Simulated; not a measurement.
# Nb2Sb2Se2, r2SCAN: a self-consistent calculation at fixed positions

Program: an electronic-structure code (development build), plane waves with its own PAW datasets. The cell is a known structure type with other elements put in, then strained and with its atoms displaced. It was generated, and needn't be a real material.

## Input

Lengths are in Å, energies in eV and positions fractional. Keys for the starting density, mixing and convergence are left out.

```yaml
crystal:
  lattice:
    - [-0.03829, -0.00067, 4.885184]
    - [3.710881, -0.025012, -0.027497]
    - [1.830046, 6.469475, -2.457197]
  atoms:
    - { symbol: Nb, position: [0.598538, 0.922781, 0.210149], spin: 1.0 }
    - { symbol: Nb, position: [0.360885, 0.05798, 0.752277], spin: 1.0 }
    - { symbol: Sb, position: [0.183039, 0.428447, 0.981129] }
    - { symbol: Sb, position: [0.738826, 0.49328, 0.996705] }
    - { symbol: Se, position: [0.162709, 0.824281, 0.424729] }
    - { symbol: Se, position: [0.755809, 0.202918, 0.568934] }
kpoints:
  mp_grid: { grid: [4, 5, 3], shift: [0.5, 0.5, 0.0] }
magnetization:
  spin_polarized: true
scf:
  occupations: { method: fermi_dirac, width: 0.1348 }
hamiltonian:
  pseudopotentials: { kind: paw }
  xc: r2scan
basis:
  ecutwfc: 500
```

## Result

- Free energy: -33080.0789 eV per cell, -5513.3465 eV per atom (its zero depends on the PAW datasets)
- Energy extrapolated to zero smearing: -33080.0000 eV per cell
- Valence electrons: 88
- k-points at the start of the run: 30
- Spin: collinear, with every site's spin moment under 0.01 μB

Electrons near each atom are the smooth valence density's integral over a sphere (radii in Å: Nb 1.40, Sb 1.40, Se 1.40). The spheres may overlap, only waves up to 11 Å⁻¹ are summed, and the values aren't ionic charges.

| Atom | Electrons |
|---|---|
| Nb 1 | 11.53 |
| Nb 2 | 11.48 |
| Sb 3 | 13.86 |
| Sb 4 | 13.97 |
| Se 5 | 15.18 |
| Se 6 | 15.13 |

Long-wave Fourier components of the smooth valence density, as its integral over the cell times exp(-iG·r), in electrons:

| h k l | d, Å | Re | Im |
|---|---|---|---|
| 0 0 1 | 6.481 | 2.84 | 1.64 |
| 1 0 -1 | 4.572 | -7.77 | 1.37 |
| 1 0 0 | 4.570 | -2.63 | 1.15 |
| 0 1 0 | 3.580 | 4.34 | -4.71 |
| 0 1 1 | 3.554 | -8.57 | -4.72 |
| 0 0 2 | 3.241 | 19.0 | -0.14 |
| 1 0 -2 | 3.237 | -3.94 | -3.52 |
| 1 0 1 | 3.236 | -2.93 | -0.91 |
| 1 -1 -1 | 2.977 | 8.51 | 7.23 |
| 1 1 0 | 2.933 | 3.01 | -1.74 |
| 0 1 -1 | 2.834 | -35.3 | -1.12 |
| 0 1 2 | 2.796 | -34.4 | -8.36 |
| 1 -1 0 | 2.716 | -19.3 | -5.68 |
| 1 -1 -2 | 2.694 | -15.2 | -6.44 |

This state isn't known to be the ground state.
